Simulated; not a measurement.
# LaRh3B, PBEsol: a self-consistent calculation at fixed positions

Program: an electronic-structure code (development build), plane waves with its own PAW datasets. The cell matches entry 1511210 of the Crystallography Open Database, at 0.973 times its volume per atom.

## Input

Lengths are in Å, energies in eV and positions fractional. Keys for the starting density, mixing and convergence are left out.

```yaml
crystal:
  lattice:
    - [4.217724, 0.0, 0.0]
    - [0.0, 4.217724, 0.0]
    - [0.0, 0.0, 4.217724]
  atoms:
    - { symbol: La, position: [0.0, 0.0, 0.0] }
    - { symbol: Rh, position: [0.0, 0.5, 0.5] }
    - { symbol: Rh, position: [0.5, 0.0, 0.5] }
    - { symbol: Rh, position: [0.5, 0.5, 0.0] }
    - { symbol: B, position: [0.5, 0.5, 0.5] }
kpoints:
  mp_grid: { grid: [4, 4, 4], shift: [0.0, 0.0, 0.0] }
magnetization:
  spin_polarized: false
scf:
  occupations: { method: gaussian, width: 0.0329 }
  lower_state_search: "off"
hamiltonian:
  pseudopotentials: { kind: paw }
  xc: pbesol
basis:
  ecutwfc: 420
```

## Result

- Free energy: -25333.5994 eV per cell, -5066.7199 eV per atom (its zero depends on the PAW datasets)
- Energy extrapolated to zero smearing: -25333.5980 eV per cell
- Valence electrons: 65
- k-points at the start of the run: 10
- Spin: not polarised

Electrons near each atom are the smooth valence density's integral over a sphere (radii in Å: La 1.40, Rh 1.40, B 1.15). The spheres may overlap, only waves up to 11 Å⁻¹ are summed, and the values aren't ionic charges.

| Atom | Electrons |
|---|---|
| La 1 | 8.43 |
| Rh 2 | 16.47 |
| Rh 3 | 16.47 |
| Rh 4 | 16.47 |
| B 5 | 3.35 |

Long-wave Fourier components of the smooth valence density, as its integral over the cell times exp(-iG·r), in electrons:

| h k l | d, Å | Re | Im |
|---|---|---|---|
| 0 0 1 | 4.218 | -8.89 | 0.00 |
| 0 1 0 | 4.218 | -8.89 | 0.00 |
| 1 0 0 | 4.218 | -8.89 | 0.00 |
| 0 1 1 | 2.982 | -5.37 | 0.00 |
| 0 1 -1 | 2.982 | -5.37 | 0.00 |
| 1 0 1 | 2.982 | -5.37 | 0.00 |
| 1 0 -1 | 2.982 | -5.37 | 0.00 |
| 1 1 0 | 2.982 | -5.37 | 0.00 |
| 1 -1 0 | 2.982 | -5.37 | 0.00 |
| 1 1 1 | 2.435 | 27.7 | 0.00 |
| 1 1 -1 | 2.435 | 27.7 | 0.00 |
| 1 -1 1 | 2.435 | 27.7 | 0.00 |
| 1 -1 -1 | 2.435 | 27.7 | 0.00 |
| 0 0 2 | 2.109 | 23.8 | 0.00 |

This state isn't known to be the ground state.
